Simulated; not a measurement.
# Al2PdBaN, a composed functional: a self-consistent calculation at fixed positions

Program: an electronic-structure code (development build), plane waves with its own PAW datasets. The cell is a crystal's, with a point defect. It was generated, and needn't be a real material.

## Input

Lengths are in Å, energies in eV and positions fractional. Keys for the starting density, mixing and convergence are left out.

```yaml
crystal:
  lattice:
    - [-0.006199, 3.550791, 3.544221]
    - [3.538072, 0.001605, 3.536418]
    - [3.549289, 3.554204, -0.009612]
  atoms:
    - { symbol: Al, position: [0.248329, 0.263297, 0.236143] }
    - { symbol: Al, position: [0.737274, 0.758315, 0.764027] }
    - { symbol: Pd, position: [0.498984, 0.499759, 0.498635] }
    - { symbol: Ba, position: [0.007795, 0.99925, 0.9986] }
    - { symbol: "N", position: [0.863731, 0.095886, 0.521175] }
kpoints:
  mp_grid: { grid: [5, 5, 5], shift: [0.5, 0.5, 0.5] }
magnetization:
  spin_polarized: false
scf:
  occupations: { method: fermi_dirac }
  lower_state_search: "off"
hamiltonian:
  pseudopotentials: { kind: paw }
  xc: { exchange: { slater: 0.82, rpbe: 0.18 }, correlation: lda }
basis:
  ecutwfc: 420
```

## Result

- Free energy: -14119.3177 eV per cell, -2823.8635 eV per atom (its zero depends on the PAW datasets)
- Energy extrapolated to zero smearing: -14119.2776 eV per cell
- Valence electrons: 39
- k-points at the start of the run: 63
- Spin: not polarised

Electrons near each atom are the smooth valence density's integral over a sphere (radii in Å: Al 1.40, Pd 1.40, Ba 1.40, N 1.02). The spheres may overlap, only waves up to 11 Å⁻¹ are summed, and the values aren't ionic charges.

| Atom | Electrons |
|---|---|
| Al 1 | 2.09 |
| Al 2 | 2.67 |
| Pd 3 | 17.37 |
| Ba 4 | 7.62 |
| N 5 | 5.07 |

Long-wave Fourier components of the smooth valence density, as its integral over the cell times exp(-iG·r), in electrons:

| h k l | d, Å | Re | Im |
|---|---|---|---|
| 0 0 1 | 4.106 | -12.5 | 0.49 |
| 1 0 0 | 4.101 | -6.07 | 2.77 |
| 1 1 1 | 4.091 | -12.8 | -0.94 |
| 0 1 0 | 4.089 | -5.33 | -2.28 |
| 1 0 1 | 3.552 | 12.9 | -2.55 |
| 0 1 1 | 3.547 | 13.0 | 2.83 |
| 1 1 0 | 3.545 | 19.6 | 0.95 |
| 1 0 -1 | 2.514 | 10.8 | -2.66 |
| 1 1 2 | 2.511 | 15.2 | 0.14 |
| 0 1 -1 | 2.510 | 9.72 | 1.21 |
| 2 1 1 | 2.509 | 10.7 | -2.44 |
| 1 -1 0 | 2.508 | 13.0 | 2.96 |
| 1 2 1 | 2.501 | 9.68 | 1.41 |
| 1 0 2 | 2.143 | -4.77 | 1.04 |

This state isn't known to be the ground state.
